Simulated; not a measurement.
# YOs2Si2, r2SCAN: a self-consistent calculation at fixed positions

Program: an electronic-structure code (development build), plane waves with its own PAW datasets. The cell is strained, with displaced atoms. It was generated, and needn't be a real material.

## Input

Lengths are in Å, energies in eV and positions fractional. Keys for the starting density, mixing and convergence are left out.

```yaml
crystal:
  lattice:
    - [0.00744, 4.046747, -0.03133]
    - [4.009134, 0.00744, -0.040139]
    - [2.055317, 2.063802, -4.781208]
  atoms:
    - { symbol: "Y", position: [0.984277, 0.989536, 0.000148] }
    - { symbol: Os, position: [0.774265, 0.232769, 0.51004] }
    - { symbol: Os, position: [0.264272, 0.784789, 0.444721] }
    - { symbol: Si, position: [0.368706, 0.396166, 0.241124] }
    - { symbol: Si, position: [0.614475, 0.622338, 0.764023] }
kpoints:
  mp_grid: { grid: [5, 5, 4], shift: [0.0, 0.5, 0.0] }
magnetization:
  spin_polarized: false
scf:
  occupations: { method: fermi_dirac, width: 0.021 }
  lower_state_search: "off"
hamiltonian:
  pseudopotentials: { kind: paw }
  xc: r2scan
basis:
  ecutwfc: 500
```

## Result

- Free energy: -27935.5748 eV per cell, -5587.1150 eV per atom (its zero depends on the PAW datasets)
- Energy extrapolated to zero smearing: -27935.5718 eV per cell
- Valence electrons: 51
- k-points at the start of the run: 51
- Spin: not polarised

Electrons near each atom are the smooth valence density's integral over a sphere (radii in Å: Y 1.40, Os 1.40, Si 1.40). The spheres may overlap, only waves up to 11 Å⁻¹ are summed, and the values aren't ionic charges.

| Atom | Electrons |
|---|---|
| Y 1 | 9.00 |
| Os 2 | 15.39 |
| Os 3 | 15.42 |
| Si 4 | 4.79 |
| Si 5 | 4.22 |

Long-wave Fourier components of the smooth valence density, as its integral over the cell times exp(-iG·r), in electrons:

| h k l | d, Å | Re | Im |
|---|---|---|---|
| 0 0 1 | 4.744 | -16.4 | -3.57 |
| 1 0 1 | 3.743 | -1.41 | 0.46 |
| 0 1 1 | 3.719 | 5.00 | 0.71 |
| 1 0 0 | 3.701 | 4.60 | 0.42 |
| 0 1 0 | 3.667 | 7.42 | 0.38 |
| 1 1 1 | 2.853 | -10.5 | 1.36 |
| 1 -1 0 | 2.843 | -10.1 | 1.55 |
| 1 0 2 | 2.511 | 11.1 | 1.47 |
| 0 1 2 | 2.507 | 1.38 | -0.63 |
| 1 0 -1 | 2.474 | 7.17 | -0.21 |
| 1 1 2 | 2.472 | 17.9 | 2.15 |
| 0 1 -1 | 2.459 | -0.45 | 1.24 |
| 1 -1 -1 | 2.442 | 17.8 | -2.82 |
| 1 -1 1 | 2.435 | 17.1 | 1.10 |

This state isn't known to be the ground state.
